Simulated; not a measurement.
# Tl6Sm2, r2SCAN: a self-consistent calculation at fixed positions

Program: an electronic-structure code (development build), plane waves with its own PAW datasets. The cell matches entry 1527290 of the Crystallography Open Database, at 1.009 times its volume per atom.

## Input

Lengths are in Å, energies in eV and positions fractional. Keys for the starting density, mixing and convergence are left out.

```yaml
crystal:
  lattice:
    - [4.72593064, 0.0, 0.0]
    - [0.0, 9.45186127, 0.0]
    - [0.0, 0.0, 4.72593064]
  atoms:
    - { symbol: Tl, position: [0.0, 0.25, 0.5], spin: 0.0 }
    - { symbol: Tl, position: [0.0, 0.75, 0.5], spin: 0.0 }
    - { symbol: Tl, position: [0.5, 0.0, 0.5], spin: 0.0 }
    - { symbol: Tl, position: [0.5, 0.5, 0.5], spin: 0.0 }
    - { symbol: Tl, position: [0.5, 0.25, 0.0], spin: 0.0 }
    - { symbol: Tl, position: [0.5, 0.75, 0.0], spin: 0.0 }
    - { symbol: Sm, position: [0.0, 0.0, 0.0], spin: 5.0 }
    - { symbol: Sm, position: [0.0, 0.5, 0.0], spin: 5.0 }
kpoints:
  mp_grid: { grid: [4, 2, 4], shift: [0.5, 0.0, 0.5] }
magnetization:
  spin_polarized: true
scf:
  occupations: { method: cold, width: 0.2964 }
hamiltonian:
  pseudopotentials: { kind: paw }
  xc: r2scan
basis:
  ecutwfc: 500
```

## Result

- Free energy: -85270.4834 eV per cell, -10658.8104 eV per atom (its zero depends on the PAW datasets)
- Energy extrapolated to zero smearing: -85270.4855 eV per cell
- Valence electrons: 110
- k-points at the start of the run: 16 (the crystal's symmetry wasn't imposed)
- Spin: collinear
- Total spin moment of the cell: about 12.3 μB

Electrons near each atom are the smooth valence density's integral over a sphere (radii in Å: Tl 1.40, Sm 1.40). The spheres may overlap, only waves up to 11 Å⁻¹ are summed, and the values aren't ionic charges. The spin moments are the program's own, from other spheres that don't overlap.

| Atom | Electrons | Spin moment, μB |
|---|---|---|
| Tl 1 | 11.36 | 0.04 |
| Tl 2 | 11.36 | 0.04 |
| Tl 3 | 11.36 | 0.04 |
| Tl 4 | 11.36 | 0.04 |
| Tl 5 | 11.36 | 0.05 |
| Tl 6 | 11.36 | 0.05 |
| Sm 7 | 13.76 | 5.73 |
| Sm 8 | 13.76 | 5.73 |

Long-wave Fourier components of the smooth valence density, as its integral over the cell times exp(-iG·r), in electrons:

| h k l | d, Å | Re | Im |
|---|---|---|---|
| 0 0 1 | 4.726 | 4.41 | 0.00 |
| 1 0 0 | 4.726 | 4.40 | 0.00 |
| 0 2 0 | 4.726 | 4.43 | 0.00 |
| 1 0 1 | 3.342 | 3.62 | 0.00 |
| 1 0 -1 | 3.342 | 3.62 | 0.00 |
| 0 2 1 | 3.342 | 3.62 | 0.00 |
| 0 2 -1 | 3.342 | 3.62 | 0.00 |
| 1 2 0 | 3.342 | 3.62 | 0.00 |
| 1 -2 0 | 3.342 | 3.62 | 0.00 |
| 1 2 1 | 2.728 | 52.9 | 0.00 |
| 1 2 -1 | 2.728 | 52.9 | 0.00 |
| 1 -2 1 | 2.728 | 52.9 | 0.00 |
| 1 -2 -1 | 2.728 | 52.9 | 0.00 |
| 0 0 2 | 2.363 | 43.8 | 0.00 |

This state isn't known to be the ground state. An open f shell has many self-consistent states, and a run often ends in a higher one.
